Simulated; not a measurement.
# HC3, PBE: a self-consistent calculation at fixed positions

Program: an electronic-structure code (development build), plane waves with its own PAW datasets. The system is an isolated atom, molecule or cluster in a periodic box.

## Input

Lengths are in Å, energies in eV and positions fractional. Keys for the starting density, mixing and convergence are left out.

```yaml
crystal:
  lattice:
    - [9.756017, 0.0, 0.0]
    - [0.0, 10.445392, 0.0]
    - [0.0, 0.0, 10.394766]
  atoms:
    - { symbol: H, position: [0.552346918, 0.418108848, 0.429992882] }
    - { symbol: C, position: [0.4967915, 0.477914369, 0.466370938] }
    - { symbol: C, position: [0.465288526, 0.441395723, 0.579854824] }
    - { symbol: C, position: [0.447653082, 0.581891152, 0.420145176] }
kpoints:
  mp_grid: { grid: [1, 1, 1], shift: [0.0, 0.0, 0.0] }
magnetization:
  spin_polarized: false
scf:
  occupations: { method: fermi_dirac }
  lower_state_search: "off"
hamiltonian:
  pseudopotentials: { kind: paw }
  xc: pbe
total_charge: -1
basis:
  ecutwfc: 420
```

## Result

- Free energy: -760.5965 eV per cell, -190.1491 eV per atom (its zero depends on the PAW datasets)
- Energy extrapolated to zero smearing: -760.4891 eV per cell
- Valence electrons: 14
- k-points at the start of the run: 1
- Spin: not polarised

Electrons near each atom are the smooth valence density's integral over a sphere (radii in Å: H 0.66, C 1.06). The spheres may overlap, only waves up to 11 Å⁻¹ are summed, and the values aren't ionic charges.

| Atom | Electrons |
|---|---|
| H 1 | 1.14 |
| C 2 | 5.39 |
| C 3 | 3.93 |
| C 4 | 3.91 |

Long-wave Fourier components of the smooth valence density, as its integral over the cell times exp(-iG·r), in electrons:

| h k l | d, Å | Re | Im |
|---|---|---|---|
| 0 1 0 | 10.445 | -12.1 | -0.32 |
| 0 0 1 | 10.395 | -11.8 | -1.11 |
| 1 0 0 | 9.756 | -12.6 | -2.16 |
| 0 1 1 | 7.368 | 11.7 | 1.20 |
| 0 1 -1 | 7.368 | 8.90 | -0.54 |
| 1 1 0 | 7.130 | 11.5 | 2.18 |
| 1 -1 0 | 7.130 | 10.5 | 1.37 |
| 1 0 1 | 7.114 | 10.7 | 2.73 |
| 1 0 -1 | 7.114 | 10.8 | 0.73 |
| 1 1 1 | 5.880 | -11.1 | -3.15 |
| 1 1 -1 | 5.880 | -8.62 | -0.50 |
| 1 -1 1 | 5.880 | -7.73 | -1.28 |
| 1 -1 -1 | 5.880 | -10.3 | -0.76 |
| 0 2 0 | 5.223 | 7.80 | 0.96 |

This state isn't known to be the ground state.
